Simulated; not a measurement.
# TeN2Gd2, PBE +U: a self-consistent calculation at fixed positions

Program: an electronic-structure code (development build), plane waves with its own PAW datasets. The cell is a known structure type with other elements put in, at an estimated volume. It was generated, and needn't be a real material.

## Input

Lengths are in Å, energies in eV and positions fractional. Keys for the starting density, mixing and convergence are left out.

```yaml
crystal:
  lattice:
    - [0.0, 4.06922674, 0.0]
    - [4.06922674, 0.0, 0.0]
    - [2.03461387, 2.03461387, -6.44637485]
  atoms:
    - { symbol: Te, position: [0.0, 0.0, 0.0] }
    - { symbol: "N", position: [0.25, 0.75, 0.5] }
    - { symbol: "N", position: [0.75, 0.25, 0.5] }
    - { symbol: Gd, position: [0.34045, 0.34045, 0.3191] }
    - { symbol: Gd, position: [0.65955, 0.65955, 0.6809] }
kpoints:
  mp_grid: { grid: [5, 5, 3], shift: [0.0, 0.0, 0.0] }
magnetization:
  spin_polarized: true
scf:
  occupations: { method: fermi_dirac }
hamiltonian:
  pseudopotentials: { kind: paw }
  xc: pbe
  hubbard:
    projectors: all-electron-ortho-atomic
    sites: [{ species: Gd, l: f, u_eff: 7.29 }]
basis:
  ecutwfc: 420
```

## Result

- Free energy: -26416.6546 eV per cell, -5283.3309 eV per atom (its zero depends on the PAW datasets)
- Energy extrapolated to zero smearing: -26416.5888 eV per cell
- Valence electrons: 62
- k-points at the start of the run: 24
- Spin: collinear
- Total spin moment of the cell: about 12.8 μB

Electrons near each atom are the smooth valence density's integral over a sphere (radii in Å: Te 1.40, N 1.02, Gd 1.40). The spheres may overlap, only waves up to 11 Å⁻¹ are summed, and the values aren't ionic charges. The spin moments are the program's own, from other spheres that don't overlap.

| Atom | Electrons | Spin moment, μB |
|---|---|---|
| Te 1 | 14.07 | -0.14 |
| N 2 | 4.73 | -0.53 |
| N 3 | 4.73 | -0.53 |
| Gd 4 | 15.79 | 6.86 |
| Gd 5 | 15.79 | 6.86 |

Long-wave Fourier components of the smooth valence density, as its integral over the cell times exp(-iG·r), in electrons:

| h k l | d, Å | Re | Im |
|---|---|---|---|
| 0 0 1 | 6.446 | -8.52 | 0.00 |
| 0 1 0 | 3.881 | -2.01 | 0.00 |
| 0 1 1 | 3.881 | -2.01 | 0.00 |
| 1 0 0 | 3.881 | -2.01 | 0.00 |
| 1 0 1 | 3.881 | -2.01 | 0.00 |
| 0 0 2 | 3.223 | 2.99 | 0.00 |
| 0 1 2 | 2.955 | 29.6 | 0.00 |
| 0 1 -1 | 2.955 | 29.6 | 0.00 |
| 1 0 2 | 2.955 | 29.6 | 0.00 |
| 1 0 -1 | 2.955 | 29.6 | 0.00 |
| 1 -1 0 | 2.877 | 22.3 | 0.00 |
| 1 1 1 | 2.877 | 22.3 | 0.00 |
| 1 1 0 | 2.627 | 6.59 | 0.00 |
| 1 -1 1 | 2.627 | 6.59 | 0.00 |

This state isn't known to be the ground state.
